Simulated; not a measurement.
# Se4Bi2In2, PBE with spin-orbit coupling: a self-consistent calculation at fixed positions

Program: an electronic-structure code (development build), plane waves with its own PAW datasets. The cell is a known structure type with other elements put in, at an estimated volume. It was generated, and needn't be a real material.

## Input

Lengths are in Å, energies in eV and positions fractional. Keys for the starting density, mixing and convergence are left out.

```yaml
crystal:
  lattice:
    - [4.053588, 0.0, 0.0]
    - [-2.026794, 3.510513, 0.0]
    - [0.0, 0.0, 15.748665]
  atoms:
    - { symbol: Se, position: [0.3333, 0.6667, 0.595] }
    - { symbol: Se, position: [0.6666, 0.3333, 0.095] }
    - { symbol: Se, position: [0.3333, 0.6667, 0.905] }
    - { symbol: Se, position: [0.6667, 0.3334, 0.405] }
    - { symbol: Bi, position: [0.3333, 0.6667, 0.25] }
    - { symbol: Bi, position: [0.6666, 0.3333, 0.75] }
    - { symbol: In, position: [0.0, 0.0, 0.0] }
    - { symbol: In, position: [0.0, 0.0, 0.5] }
kpoints:
  mp_grid: { grid: [5, 5, 2], shift: [0.0, 0.0, 0.5] }
magnetization:
  noncollinear: true
  spin_orbit: true
scf:
  occupations: { method: fermi_dirac }
hamiltonian:
  pseudopotentials: { kind: paw_fr }
  xc: pbe
basis:
  ecutwfc: 420
```

## Result

- Free energy: -57955.5796 eV per cell, -7244.4474 eV per atom (its zero depends on the PAW datasets)
- Energy extrapolated to zero smearing: -57955.5292 eV per cell
- Valence electrons: 120
- k-points at the start of the run: 25
- Spin: spinor wavefunctions, with every site's spin moment under 0.01 μB

Electrons near each atom are the smooth valence density's integral over a sphere (radii in Å: Se 1.40, Bi 1.40, In 1.40). The spheres may overlap, only waves up to 11 Å⁻¹ are summed, and the values aren't ionic charges.

| Atom | Electrons |
|---|---|
| Se 1 | 14.95 |
| Se 2 | 14.95 |
| Se 3 | 14.95 |
| Se 4 | 14.95 |
| Bi 5 | 12.65 |
| Bi 6 | 12.65 |
| In 7 | 11.37 |
| In 8 | 11.37 |

Long-wave Fourier components of the smooth valence density, as its integral over the cell times exp(-iG·r), in electrons:

| h k l | d, Å | Re | Im |
|---|---|---|---|
| 0 0 2 | 7.874 | 18.8 | 0.00 |
| 0 0 4 | 3.937 | 1.53 | 0.00 |
| 0 1 0 | 3.510 | -16.0 | 0.00 |
| 1 0 0 | 3.510 | -16.0 | -0.01 |
| 1 -1 0 | 3.510 | -16.0 | -0.01 |
| 0 1 1 | 3.426 | -7.46 | 0.00 |
| 0 1 -1 | 3.426 | 7.48 | -0.01 |
| 1 0 1 | 3.426 | 7.47 | 0.00 |
| 1 0 -1 | 3.426 | -7.48 | 0.00 |
| 1 -1 1 | 3.426 | -7.47 | 0.00 |
| 1 -1 -1 | 3.426 | 7.47 | 0.00 |
| 0 1 2 | 3.206 | 15.9 | 0.00 |
| 0 1 -2 | 3.206 | 15.9 | 0.01 |
| 1 0 2 | 3.206 | 15.9 | 0.01 |

This state isn't known to be the ground state.
